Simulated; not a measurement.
# SiPt3Mg2, PBE0: a self-consistent calculation at fixed positions

Program: an electronic-structure code (development build), plane waves with its own PAW datasets. The system is an isolated atom, molecule or cluster in a periodic box.

## Input

Lengths are in Å, energies in eV and positions fractional. Keys for the starting density, mixing and convergence are left out.

```yaml
crystal:
  lattice:
    - [13.32477, 0.0, 0.0]
    - [0.0, 15.280368, 0.0]
    - [0.0, 0.0, 14.928495]
  atoms:
    - { symbol: Si, position: [0.509942712, 0.505905619, 0.454071898] }
    - { symbol: Pt, position: [0.514542604, 0.669167284, 0.492048989] }
    - { symbol: Pt, position: [0.379387073, 0.414308615, 0.521087743] }
    - { symbol: Mg, position: [0.513264891, 0.367105514, 0.66136938] }
    - { symbol: Pt, position: [0.620612927, 0.446239978, 0.33863062] }
    - { symbol: Mg, position: [0.5613668, 0.330832716, 0.47727324] }
kpoints:
  mp_grid: { grid: [1, 1, 1], shift: [0, 0, 0] }
magnetization:
  spin_polarized: false
scf:
  occupations: { method: fermi_dirac }
hamiltonian:
  pseudopotentials: { kind: paw }
  xc: pbe0
basis:
  ecutwfc: 420
```

## Result

- Free energy: -42042.8772 eV per cell, -7007.1462 eV per atom (its zero depends on the PAW datasets)
- Valence electrons: 78
- k-points at the start of the run: 1
- Spin: not polarised

Electrons near each atom are the smooth valence density's integral over a sphere (radii in Å: Si 1.40, Pt 1.40, Mg 1.40). The spheres may overlap, only waves up to 11 Å⁻¹ are summed, and the values aren't ionic charges.

| Atom | Electrons |
|---|---|
| Si 1 | 3.07 |
| Pt 2 | 16.73 |
| Pt 3 | 16.85 |
| Mg 4 | 8.70 |
| Pt 5 | 16.80 |
| Mg 6 | 8.73 |

Long-wave Fourier components of the smooth valence density, as its integral over the cell times exp(-iG·r), in electrons:

| h k l | d, Å | Re | Im |
|---|---|---|---|
| 0 1 0 | 15.280 | -55.6 | -14.8 |
| 0 0 1 | 14.928 | -62.9 | -7.85 |
| 1 0 0 | 13.325 | -65.2 | 6.24 |
| 0 1 1 | 10.678 | 45.2 | 17.1 |
| 0 1 -1 | 10.678 | 41.5 | -0.24 |
| 1 1 0 | 10.043 | 45.2 | 5.71 |
| 1 -1 0 | 10.043 | 44.9 | -14.2 |
| 1 0 1 | 9.941 | 64.6 | 3.88 |
| 1 0 -1 | 9.941 | 41.7 | -4.42 |
| 1 1 1 | 8.333 | -46.8 | -14.7 |
| 1 1 -1 | 8.333 | -20.3 | 3.31 |
| 1 -1 1 | 8.333 | -44.9 | 2.16 |
| 1 -1 -1 | 8.333 | -29.8 | 4.87 |
| 0 2 0 | 7.640 | 9.62 | 27.3 |

This state isn't known to be the ground state.
